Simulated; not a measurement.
# Au3Ca3Ir3, BLYP: a self-consistent calculation at fixed positions

Program: an electronic-structure code (development build), plane waves with its own PAW datasets. The cell is a known structure type with other elements put in, then strained and with its atoms displaced. It was generated, and needn't be a real material.

## Input

Lengths are in Å, energies in eV and positions fractional. Keys for the starting density, mixing and convergence are left out.

```yaml
crystal:
  lattice:
    - [6.864282, 0.053355, 0.274478]
    - [-3.385935, 6.028867, -0.277925]
    - [0.162691, -0.096288, 4.104805]
  atoms:
    - { symbol: Au, position: [0.255513, 0.991397, 0.997398] }
    - { symbol: Au, position: [0.765977, 0.760641, 0.98761] }
    - { symbol: Au, position: [0.997196, 0.249085, 0.991939] }
    - { symbol: Ca, position: [0.578549, 0.000628, 0.4762] }
    - { symbol: Ca, position: [0.413009, 0.418322, 0.511712] }
    - { symbol: Ca, position: [0.00684, 0.589773, 0.494536] }
    - { symbol: Ir, position: [0.327574, 0.66917, 0.995363] }
    - { symbol: Ir, position: [0.665312, 0.33743, 0.010971] }
    - { symbol: Ir, position: [0.002464, 0.00802, 0.490406] }
kpoints:
  mp_grid: { grid: [3, 3, 5], shift: [0.5, 0.0, 0.5] }
magnetization:
  spin_polarized: false
scf:
  occupations: { method: fermi_dirac }
  lower_state_search: "off"
hamiltonian:
  pseudopotentials: { kind: paw }
  xc: blyp
basis:
  ecutwfc: 420
```

## Result

- Free energy: -80880.2691 eV per cell, -8986.6966 eV per atom (its zero depends on the PAW datasets)
- Energy extrapolated to zero smearing: -80880.1558 eV per cell
- Valence electrons: 138
- k-points at the start of the run: 23
- Spin: not polarised

Electrons near each atom are the smooth valence density's integral over a sphere (radii in Å: Au 1.40, Ca 1.40, Ir 1.40). The spheres may overlap, only waves up to 11 Å⁻¹ are summed, and the values aren't ionic charges.

| Atom | Electrons |
|---|---|
| Au 1 | 18.11 |
| Au 2 | 18.03 |
| Au 3 | 18.07 |
| Ca 4 | 8.68 |
| Ca 5 | 8.70 |
| Ca 6 | 8.70 |
| Ir 7 | 16.13 |
| Ir 8 | 16.06 |
| Ir 9 | 16.13 |

Long-wave Fourier components of the smooth valence density, as its integral over the cell times exp(-iG·r), in electrons:

| h k l | d, Å | Re | Im |
|---|---|---|---|
| 0 1 0 | 6.050 | 11.7 | 0.76 |
| 1 0 0 | 6.006 | 11.9 | -1.07 |
| 1 -1 0 | 5.913 | 8.45 | -0.58 |
| 0 0 1 | 4.092 | 35.0 | 0.04 |
| 1 -1 1 | 3.520 | -7.62 | 0.73 |
| 1 1 0 | 3.503 | 14.1 | -12.7 |
| 0 1 -1 | 3.467 | -3.20 | 2.57 |
| 1 0 1 | 3.457 | -3.12 | 1.18 |
| 1 -2 0 | 3.448 | 11.2 | -12.2 |
| 2 -1 0 | 3.424 | 14.8 | 17.6 |
| 0 1 1 | 3.317 | -5.03 | -0.07 |
| 1 0 -1 | 3.311 | -4.58 | 0.08 |
| 1 -1 -1 | 3.228 | -5.04 | -3.09 |
| 0 2 0 | 3.025 | -0.66 | 1.78 |

This state isn't known to be the ground state.
